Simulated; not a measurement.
# Ca3V2O8, a composed functional: a self-consistent calculation at fixed positions

Program: an electronic-structure code (development build), plane waves with its own PAW datasets. The cell is strained, with displaced atoms. It was generated, and needn't be a real material.

## Input

Lengths are in Å, energies in eV and positions fractional. Keys for the starting density, mixing and convergence are left out.

```yaml
crystal:
  lattice:
    - [4.84117233, 2.72640537, 0.0139667]
    - [4.82292583, -2.69392261, 0.01022839]
    - [3.18646815, 0.00642586, -6.3490795]
  atoms:
    - { symbol: Ca, position: [0.99753731, 0.98844987, 0.0146469] }
    - { symbol: Ca, position: [0.79568932, 0.82725677, 0.59270358] }
    - { symbol: Ca, position: [0.19793452, 0.21186976, 0.3959548] }
    - { symbol: V, position: [0.58403519, 0.58849165, 0.22226228] }
    - { symbol: V, position: [0.41279271, 0.4200451, 0.77086245] }
    - { symbol: O, position: [0.71760007, 0.75323884, 0.29233926] }
    - { symbol: O, position: [0.25189289, 0.28068555, 0.70981891] }
    - { symbol: O, position: [0.6583698, 0.66995333, 0.96958749] }
    - { symbol: O, position: [0.32419719, 0.32453711, 0.04870853] }
    - { symbol: O, position: [0.76248083, 0.26153234, 0.70721721] }
    - { symbol: O, position: [0.74765332, 0.22797574, 0.30052638] }
    - { symbol: O, position: [0.21907336, 0.74121087, 0.31768591] }
    - { symbol: O, position: [0.24505871, 0.79253798, 0.69426879] }
kpoints:
  mp_grid: { grid: [4, 4, 3], shift: [0.5, 0.5, 0.5] }
magnetization:
  spin_polarized: false
scf:
  occupations: { method: fermi_dirac }
  lower_state_search: "off"
hamiltonian:
  pseudopotentials: { kind: paw }
  xc: { exchange: { pbe: 0.28, rpbe: 0.72 }, correlation: pbe }
basis:
  ecutwfc: 420
```

## Result

- Free energy: -15856.6106 eV per cell, -1219.7393 eV per atom (its zero depends on the PAW datasets)
- Energy extrapolated to zero smearing: -15856.6106 eV per cell
- Valence electrons: 104
- k-points at the start of the run: 24
- Spin: not polarised

Electrons near each atom are the smooth valence density's integral over a sphere (radii in Å: Ca 1.40, V 1.40, O 0.95). The spheres may overlap, only waves up to 11 Å⁻¹ are summed, and the values aren't ionic charges.

| Atom | Electrons |
|---|---|
| Ca 1 | 8.40 |
| Ca 2 | 8.44 |
| Ca 3 | 8.46 |
| V 4 | 15.56 |
| V 5 | 15.21 |
| O 6 | 5.74 |
| O 7 | 5.75 |
| O 8 | 5.80 |
| O 9 | 5.69 |
| O 10 | 5.83 |
| O 11 | 5.82 |
| O 12 | 5.78 |
| O 13 | 5.75 |

Long-wave Fourier components of the smooth valence density, as its integral over the cell times exp(-iG·r), in electrons:

| h k l | d, Å | Re | Im |
|---|---|---|---|
| 0 0 1 | 6.357 | -1.28 | -1.60 |
| 1 1 1 | 4.675 | -10.6 | -0.32 |
| 1 0 0 | 4.606 | -10.8 | -0.38 |
| 0 1 0 | 4.579 | -9.66 | 0.26 |
| 1 1 0 | 4.324 | 10.3 | 1.44 |
| 1 0 1 | 4.237 | 5.94 | 0.61 |
| 0 1 1 | 4.221 | 5.56 | -0.47 |
| 1 1 2 | 3.380 | -11.2 | -0.23 |
| 1 0 -1 | 3.370 | -13.7 | 0.61 |
| 0 1 -1 | 3.357 | -13.9 | 0.45 |
| 0 0 2 | 3.179 | -21.1 | -1.48 |
| 1 1 -1 | 3.006 | 20.2 | -2.33 |
| 1 0 2 | 2.965 | 20.2 | 0.30 |
| 0 1 2 | 2.961 | 20.0 | 0.94 |

This state isn't known to be the ground state.
